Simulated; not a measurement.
# Rb3KI4, r2SCAN: a self-consistent calculation at fixed positions

Program: an electronic-structure code (development build), plane waves with its own PAW datasets. The cell is a crystal's, with a point defect. It was generated, and needn't be a real material.

## Input

Lengths are in Å, energies in eV and positions fractional. Keys for the starting density, mixing and convergence are left out.

```yaml
crystal:
  lattice:
    - [-3.570445, 7.155595, 3.556818]
    - [3.56947, -3.600062, 7.157189]
    - [3.587155, 3.592472, -0.012638]
  atoms:
    - { symbol: Rb, position: [0.962817, 0.992735, 0.000702] }
    - { symbol: Rb, position: [0.025429, 0.514946, 0.516622] }
    - { symbol: Rb, position: [0.516269, 0.757606, 0.748263] }
    - { symbol: K, position: [0.517067, 0.222861, 0.274996] }
    - { symbol: I, position: [0.216306, 0.410181, 0.914722] }
    - { symbol: I, position: [0.248265, 0.911394, 0.38977] }
    - { symbol: I, position: [0.734495, 0.075181, 0.639296] }
    - { symbol: I, position: [0.729336, 0.611612, 0.074872] }
kpoints:
  mp_grid: { grid: [3, 2, 4], shift: [0.0, 0.0, 0.5] }
magnetization:
  spin_polarized: false
scf:
  occupations: { method: cold, width: 0.0638 }
  lower_state_search: "off"
hamiltonian:
  pseudopotentials: { kind: paw }
  xc: r2scan
total_charge: -1
basis:
  ecutwfc: 500
```

## Result

- Free energy: -41493.7935 eV per cell, -5186.7242 eV per atom (its zero depends on the PAW datasets)
- Energy extrapolated to zero smearing: -41493.7944 eV per cell
- Valence electrons: 105
- k-points at the start of the run: 12
- Spin: not polarised

Electrons near each atom are the smooth valence density's integral over a sphere (radii in Å: Rb 1.40, K 1.40, I 1.40). The spheres may overlap, only waves up to 11 Å⁻¹ are summed, and the values aren't ionic charges.

| Atom | Electrons |
|---|---|
| Rb 1 | 7.50 |
| Rb 2 | 7.51 |
| Rb 3 | 7.52 |
| K 4 | 7.84 |
| I 5 | 15.19 |
| I 6 | 15.17 |
| I 7 | 15.22 |
| I 8 | 15.18 |

Long-wave Fourier components of the smooth valence density, as its integral over the cell times exp(-iG·r), in electrons:

| h k l | d, Å | Re | Im |
|---|---|---|---|
| 0 1 0 | 8.634 | 3.83 | 3.97 |
| 1 0 0 | 8.247 | -0.51 | 2.37 |
| 1 -1 0 | 6.569 | -1.41 | 5.65 |
| 1 1 0 | 5.500 | -6.40 | 3.42 |
| 0 0 1 | 4.854 | 3.62 | 2.85 |
| 1 0 1 | 4.850 | -3.33 | 6.90 |
| 1 -1 1 | 4.335 | -3.74 | 4.17 |
| 0 1 1 | 4.319 | -18.7 | -0.07 |
| 0 2 0 | 4.317 | 20.9 | -2.07 |
| 0 1 -1 | 4.149 | -26.4 | 1.33 |
| 1 -2 0 | 4.135 | -22.4 | -8.42 |
| 1 1 1 | 4.130 | -24.7 | -5.12 |
| 2 0 0 | 4.124 | -26.9 | -13.0 |
| 2 -1 0 | 4.005 | 0.06 | 10.9 |

This state isn't known to be the ground state.
